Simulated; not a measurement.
# P2Br4, a composed functional: a self-consistent calculation at fixed positions

Program: an electronic-structure code (development build), plane waves with its own PAW datasets. The cell is a known structure type with other elements put in, then strained and with its atoms displaced. It was generated, and needn't be a real material.

## Input

Lengths are in Å, energies in eV and positions fractional. Keys for the starting density, mixing and convergence are left out.

```yaml
crystal:
  lattice:
    - [4.09504, -0.056385, 0.213305]
    - [0.836372, 6.615212, -0.012251]
    - [2.198986, 0.767167, 6.47805]
  atoms:
    - { symbol: P, position: [0.59813, 0.139453, 0.961995] }
    - { symbol: P, position: [0.390156, 0.87918, 0.053648] }
    - { symbol: Br, position: [0.418489, 0.210525, 0.699827] }
    - { symbol: Br, position: [0.576696, 0.779497, 0.30295] }
    - { symbol: Br, position: [0.160529, 0.274399, 0.203544] }
    - { symbol: Br, position: [0.805298, 0.721741, 0.798894] }
kpoints:
  mp_grid: { grid: [3, 2, 2], shift: [0, 0, 0] }
magnetization:
  spin_polarized: false
scf:
  occupations: { method: fermi_dirac }
hamiltonian:
  pseudopotentials: { kind: paw }
  xc: { exchange: pbe, correlation: pbe, exx: { coeff: 0.137 } }
basis:
  ecutwfc: 420
```

## Result

The hybrid ran on the mesh above. Its free energy and density were then corrected to a 5×3×3 mesh, by adding the change that a PBE run showed between the two meshes.

- Free energy: -12648.9773 eV per cell, -2108.1629 eV per atom (its zero depends on the PAW datasets)
- Valence electrons: 38
- k-points at the start of the run: 8
- Spin: not polarised

Electrons near each atom are the smooth valence density's integral over a sphere (radii in Å: P 1.39, Br 1.40). The spheres may overlap, only waves up to 11 Å⁻¹ are summed, and the values aren't ionic charges.

| Atom | Electrons |
|---|---|
| P 1 | 5.24 |
| P 2 | 5.22 |
| Br 3 | 6.20 |
| Br 4 | 6.23 |
| Br 5 | 6.19 |
| Br 6 | 6.14 |

Long-wave Fourier components of the smooth valence density, as its integral over the cell times exp(-iG·r), in electrons:

| h k l | d, Å | Re | Im |
|---|---|---|---|
| 0 1 0 | 6.581 | 6.00 | -0.23 |
| 0 0 1 | 6.361 | 7.24 | -0.32 |
| 0 1 1 | 4.867 | 4.19 | -0.47 |
| 0 1 -1 | 4.328 | 1.69 | -0.21 |
| 1 0 1 | 3.945 | -4.80 | -0.49 |
| 1 0 0 | 3.808 | -7.45 | 0.12 |
| 1 1 1 | 3.607 | -9.64 | -0.51 |
| 1 1 0 | 3.389 | -11.3 | -0.97 |
| 0 2 0 | 3.291 | -12.4 | -0.47 |
| 1 -1 0 | 3.211 | 3.10 | 0.10 |
| 1 -1 1 | 3.196 | 6.67 | 0.10 |
| 0 0 2 | 3.181 | -6.96 | -0.16 |
| 0 2 1 | 3.073 | 4.94 | 0.05 |
| 1 0 2 | 3.029 | -5.82 | -0.22 |

This state isn't known to be the ground state.
